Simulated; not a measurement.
# O8Hg2S2, PBE: a self-consistent calculation at fixed positions

Program: an electronic-structure code (development build), plane waves with its own PAW datasets. The cell is strained, with displaced atoms. It was generated, and needn't be a real material.

## Input

Lengths are in Å, energies in eV and positions fractional. Keys for the starting density, mixing and convergence are left out.

```yaml
crystal:
  lattice:
    - [4.789006, 0.015009, 0.003002]
    - [0.015122, 4.842852, 0.00372]
    - [0.004129, 0.005078, 6.59882]
  atoms:
    - { symbol: O, position: [0.708832, 0.078562, 0.999734] }
    - { symbol: O, position: [0.303625, 0.556942, 0.509916] }
    - { symbol: O, position: [0.348016, 0.683844, 0.999397] }
    - { symbol: O, position: [0.63736, 0.159932, 0.489645] }
    - { symbol: O, position: [0.804037, 0.677027, 0.185784] }
    - { symbol: O, position: [0.808179, 0.658687, 0.808186] }
    - { symbol: O, position: [0.183792, 0.156353, 0.705857] }
    - { symbol: O, position: [0.183574, 0.129399, 0.31992] }
    - { symbol: Hg, position: [0.179024, 0.256478, 0.992557] }
    - { symbol: Hg, position: [0.83526, 0.748847, 0.49497] }
    - { symbol: S, position: [0.688698, 0.75392, 0.00714] }
    - { symbol: S, position: [0.347535, 0.255861, 0.501332] }
kpoints:
  mp_grid: { grid: [4, 4, 3], shift: [0.5, 0.0, 0.5] }
magnetization:
  spin_polarized: false
scf:
  occupations: { method: fermi_dirac }
  lower_state_search: "off"
hamiltonian:
  pseudopotentials: { kind: paw }
  xc: pbe
basis:
  ecutwfc: 420
```

## Result

- Free energy: -33959.5909 eV per cell, -2829.9659 eV per atom (its zero depends on the PAW datasets)
- Energy extrapolated to zero smearing: -33959.5907 eV per cell
- Valence electrons: 100
- k-points at the start of the run: 24
- Spin: not polarised

Electrons near each atom are the smooth valence density's integral over a sphere (radii in Å: O 0.95, Hg 1.40, S 1.32). The spheres may overlap, only waves up to 11 Å⁻¹ are summed, and the values aren't ionic charges.

| Atom | Electrons |
|---|---|
| O 1 | 5.79 |
| O 2 | 5.91 |
| O 3 | 5.69 |
| O 4 | 5.94 |
| O 5 | 6.15 |
| O 6 | 5.91 |
| O 7 | 5.82 |
| O 8 | 5.81 |
| Hg 9 | 18.63 |
| Hg 10 | 18.49 |
| S 11 | 9.54 |
| S 12 | 9.24 |

Long-wave Fourier components of the smooth valence density, as the integral over the cell of the density times exp(-iG·r), in electrons:

| h k l | d, Å | Re | Im |
|---|---|---|---|
| 0 0 1 | 6.599 | 0.42 | 0.58 |
| 0 1 0 | 4.843 | 1.05 | 0.60 |
| 1 0 0 | 4.789 | 9.78 | -0.32 |
| 0 1 1 | 3.907 | 1.92 | -13.8 |
| 0 1 -1 | 3.901 | -1.74 | -10.9 |
| 1 0 1 | 3.878 | 1.97 | -11.4 |
| 1 0 -1 | 3.873 | -1.92 | -12.3 |
| 1 1 0 | 3.416 | -32.5 | 4.12 |
| 1 -1 0 | 3.395 | 33.1 | 1.07 |
| 0 0 2 | 3.299 | 36.7 | 2.80 |
| 1 1 1 | 3.036 | -0.98 | -16.1 |
| 1 1 -1 | 3.031 | -2.42 | -14.6 |
| 1 -1 -1 | 3.019 | -0.24 | 15.6 |
| 1 -1 1 | 3.018 | -2.13 | 16.4 |

This state isn't known to be the ground state.
